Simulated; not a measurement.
# NClSr2, PBE: a self-consistent calculation at fixed positions

Program: an electronic-structure code (development build), plane waves with its own PAW datasets. The cell matches entry 1528370 of the Crystallography Open Database, at 0.993 times its volume per atom.

## Input

Lengths are in Å, energies in eV and positions fractional. Keys for the starting density, mixing and convergence are left out.

```yaml
crystal:
  lattice:
    - [1.939433, 3.35919, 0.0]
    - [-1.939433, 3.35919, 0.0]
    - [0.0, -2.23946, 6.948463]
  atoms:
    - { symbol: "N", position: [0.5, 0.5, 0.5] }
    - { symbol: Cl, position: [0.0, 0.0, 0.0] }
    - { symbol: Sr, position: [0.2308, 0.2308, 0.6924] }
    - { symbol: Sr, position: [0.7692, 0.7692, 0.3076] }
kpoints:
  mp_grid: { grid: [5, 5, 3], shift: [0.0, 0.0, 0.0] }
magnetization:
  spin_polarized: false
scf:
  occupations: { method: fermi_dirac, width: 0.0999 }
  lower_state_search: "off"
hamiltonian:
  pseudopotentials: { kind: paw }
  xc: pbe
basis:
  ecutwfc: 420
```

## Result

- Free energy: -8557.6195 eV per cell, -2139.4049 eV per atom (its zero depends on the PAW datasets)
- Energy extrapolated to zero smearing: -8557.6195 eV per cell
- Valence electrons: 32
- k-points at the start of the run: 24
- Spin: not polarised

Electrons near each atom are the smooth valence density's integral over a sphere (radii in Å: N 1.02, Cl 1.28, Sr 1.40). The spheres may overlap, only waves up to 11 Å⁻¹ are summed, and the values aren't ionic charges.

| Atom | Electrons |
|---|---|
| N 1 | 4.69 |
| Cl 2 | 6.26 |
| Sr 3 | 8.14 |
| Sr 4 | 8.14 |

Long-wave Fourier components of the smooth valence density, as its integral over the cell times exp(-iG·r), in electrons:

| h k l | d, Å | Re | Im |
|---|---|---|---|
| 0 0 1 | 6.949 | -4.70 | 0.00 |
| 0 0 2 | 3.474 | 0.09 | 0.00 |
| 0 1 0 | 3.316 | 1.37 | 0.00 |
| 1 0 0 | 3.316 | 1.37 | 0.00 |
| 1 1 -1 | 3.316 | 1.37 | 0.00 |
| 0 1 -1 | 3.197 | -2.12 | 0.00 |
| 1 0 -1 | 3.197 | -2.12 | 0.00 |
| 1 1 0 | 3.197 | -2.12 | 0.00 |
| 0 1 1 | 2.824 | 14.3 | 0.00 |
| 1 0 1 | 2.824 | 14.3 | 0.00 |
| 1 1 -2 | 2.824 | 14.3 | 0.00 |
| 0 1 -2 | 2.616 | 4.17 | 0.00 |
| 1 0 -2 | 2.616 | 4.17 | 0.00 |
| 1 1 1 | 2.616 | 4.17 | 0.00 |

This state isn't known to be the ground state.
